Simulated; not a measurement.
# Cs4F8O2Te2, PBE: a self-consistent calculation at fixed positions

Program: an electronic-structure code (development build), plane waves with its own PAW datasets. The cell is a slab in vacuum. It was generated, and needn't be a real material.

## Input

Lengths are in Å, energies in eV and positions fractional. Keys for the starting density, mixing and convergence are left out.

```yaml
crystal:
  lattice:
    - [6.804713, 0.0, 0.0]
    - [-0.11704, -16.317993, 0.0]
    - [0.0, 0.0, 19.4721328]
  atoms:
    - { symbol: Cs, position: [0.234655, 0.392354, 0.56347874] }
    - { symbol: Cs, position: [0.25523, 0.201084, 0.43652126] }
    - { symbol: F, position: [0.462308, 0.697096, 0.51555951] }
    - { symbol: F, position: [0.528963, 0.367585, 0.45060678] }
    - { symbol: F, position: [0.461668, 0.89271, 0.48472593] }
    - { symbol: F, position: [0.553947, 0.226127, 0.54706491] }
    - { symbol: F, position: [0.016951, 0.895038, 0.48247449] }
    - { symbol: F, position: [0.972185, 0.219975, 0.54925017] }
    - { symbol: F, position: [0.017873, 0.699972, 0.52319621] }
    - { symbol: F, position: [0.986571, 0.373937, 0.44451159] }
    - { symbol: Cs, position: [0.763555, 0.537338, 0.50391729] }
    - { symbol: Cs, position: [0.734839, 0.048239, 0.49968448] }
    - { symbol: O, position: [0.25144, 0.569997, 0.48996212] }
    - { symbol: O, position: [0.243102, 0.027706, 0.50876309] }
    - { symbol: Te, position: [0.253692, 0.667443, 0.45526474] }
    - { symbol: Te, position: [0.255273, 0.930822, 0.54834304] }
kpoints:
  mp_grid: { grid: [3, 2, 1], shift: [0.5, 0.5, 0.0] }
magnetization:
  spin_polarized: false
scf:
  occupations: { method: gaussian, width: 0.0106 }
  lower_state_search: "off"
hamiltonian:
  pseudopotentials: { kind: paw }
  xc: pbe
efield:
  axis: 3
  dipole_correction: true
basis:
  ecutwfc: 420
```

## Result

- Free energy: -44242.5939 eV per cell, -2765.1621 eV per atom (its zero depends on the PAW datasets)
- Energy extrapolated to zero smearing: -44242.5909 eV per cell
- Valence electrons: 136
- k-points at the start of the run: 3
- Spin: not polarised

Electrons near each atom are the smooth valence density's integral over a sphere (radii in Å: Cs 1.40, F 0.96, O 0.95, Te 1.40). The spheres may overlap, only waves up to 11 Å⁻¹ are summed, and the values aren't ionic charges.

| Atom | Electrons |
|---|---|
| Cs 1 | 6.67 |
| Cs 2 | 6.67 |
| F 3 | 6.71 |
| F 4 | 6.55 |
| F 5 | 6.67 |
| F 6 | 6.54 |
| F 7 | 6.62 |
| F 8 | 6.55 |
| F 9 | 6.62 |
| F 10 | 6.56 |
| Cs 11 | 6.67 |
| Cs 12 | 6.67 |
| O 13 | 5.73 |
| O 14 | 5.69 |
| Te 15 | 14.71 |
| Te 16 | 14.52 |

Long-wave Fourier components of the smooth valence density, as its integral over the cell times exp(-iG·r), in electrons:

| h k l | d, Å | Re | Im |
|---|---|---|---|
| 0 0 1 | 19.472 | -130 | 0.37 |
| 0 1 0 | 16.318 | 1.74 | 4.80 |
| 0 1 1 | 12.507 | -1.15 | -0.61 |
| 0 1 -1 | 12.507 | -3.14 | -11.7 |
| 0 0 2 | 9.736 | 113 | -0.70 |
| 0 1 2 | 8.361 | 1.21 | -0.75 |
| 0 1 -2 | 8.361 | 5.23 | 20.2 |
| 0 2 0 | 8.159 | -2.59 | 2.21 |
| 0 2 1 | 7.525 | -0.56 | 0.73 |
| 0 2 -1 | 7.525 | 4.18 | -3.67 |
| 1 0 0 | 6.804 | 0.63 | -38.4 |
| 0 0 3 | 6.491 | -88.9 | 1.00 |
| 1 0 1 | 6.424 | -0.80 | 36.4 |
| 1 0 -1 | 6.424 | -0.11 | 35.5 |

This state isn't known to be the ground state.
